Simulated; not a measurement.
# Ag4SbLi2Sn3Yb3, r2SCAN: a self-consistent calculation at fixed positions

Program: an electronic-structure code (development build), plane waves with its own PAW datasets. The cell is a stack of two films. It was generated, and needn't be a real material.

## Input

Lengths are in Å, energies in eV and positions fractional. Keys for the starting density, mixing and convergence are left out.

```yaml
crystal:
  lattice:
    - [4.717123, -0.03611, 0.026681]
    - [2.327288, 4.051531, 0.036092]
    - [0.088401, 0.087045, 15.543108]
  atoms:
    - { symbol: Ag, position: [0.052342, 0.839322, 0.186013] }
    - { symbol: Sb, position: [0.028517, 0.945599, 0.042116] }
    - { symbol: Li, position: [0.418349, 0.145319, 0.07992] }
    - { symbol: Li, position: [0.73891, 0.510862, 0.142643] }
    - { symbol: Ag, position: [0.429277, 0.740979, 0.806174] }
    - { symbol: Ag, position: [0.455552, 0.717919, 0.546293] }
    - { symbol: Sn, position: [0.350285, 0.743674, 0.300302] }
    - { symbol: Yb, position: [0.02122, 0.411865, 0.889728] }
    - { symbol: Yb, position: [0.132892, 0.303326, 0.445047] }
    - { symbol: Yb, position: [0.067091, 0.413972, 0.679023] }
    - { symbol: Ag, position: [0.695845, 0.037278, 0.303272] }
    - { symbol: Sn, position: [0.73241, 0.078905, 0.780027] }
    - { symbol: Sn, position: [0.784059, 0.056692, 0.568983] }
kpoints:
  mp_grid: { grid: [5, 5, 2], shift: [0.0, 0.0, 0.5] }
magnetization:
  spin_polarized: false
scf:
  occupations: { method: fermi_dirac }
  lower_state_search: standard
hamiltonian:
  pseudopotentials: { kind: paw }
  xc: r2scan
basis:
  ecutwfc: 500
```

## Result

- Free energy: -96860.2833 eV per cell, -7450.7910 eV per atom (its zero depends on the PAW datasets)
- Energy extrapolated to zero smearing: -96860.1526 eV per cell
- Valence electrons: 211
- k-points at the start of the run: 25
- Spin: not polarised

Electrons near each atom are the smooth valence density's integral over a sphere (radii in Å: Ag 1.40, Sb 1.40, Li 1.40, Sn 1.40, Yb 1.40). The spheres may overlap, only waves up to 11 Å⁻¹ are summed, and the values aren't ionic charges.

| Atom | Electrons |
|---|---|
| Ag 1 | 18.89 |
| Sb 2 | 13.47 |
| Li 3 | 2.78 |
| Li 4 | 2.65 |
| Ag 5 | 18.27 |
| Ag 6 | 18.22 |
| Sn 7 | 12.71 |
| Yb 8 | 22.07 |
| Yb 9 | 22.00 |
| Yb 10 | 22.08 |
| Ag 11 | 18.35 |
| Sn 12 | 12.49 |
| Sn 13 | 12.43 |

Long-wave Fourier components of the smooth valence density, as its integral over the cell times exp(-iG·r), in electrons:

| h k l | d, Å | Re | Im |
|---|---|---|---|
| 0 0 1 | 15.542 | -20.0 | 15.0 |
| 0 0 2 | 7.771 | -18.8 | 9.47 |
| 0 0 3 | 5.181 | -20.0 | 10.5 |
| 1 0 0 | 4.108 | 34.1 | -14.7 |
| 0 1 0 | 4.069 | 7.76 | 5.14 |
| 1 1 0 | 4.054 | -2.78 | -6.82 |
| 1 0 1 | 3.976 | 18.4 | 5.78 |
| 1 0 -1 | 3.968 | 20.8 | 1.88 |
| 0 1 1 | 3.947 | 19.5 | -22.1 |
| 1 1 1 | 3.937 | 38.1 | -20.4 |
| 0 1 -1 | 3.925 | -10.8 | 45.6 |
| 1 1 -1 | 3.908 | -10.2 | 31.9 |
| 0 0 4 | 3.885 | 4.38 | -21.0 |
| 1 0 2 | 3.638 | 13.3 | -21.0 |

This state isn't known to be the ground state.
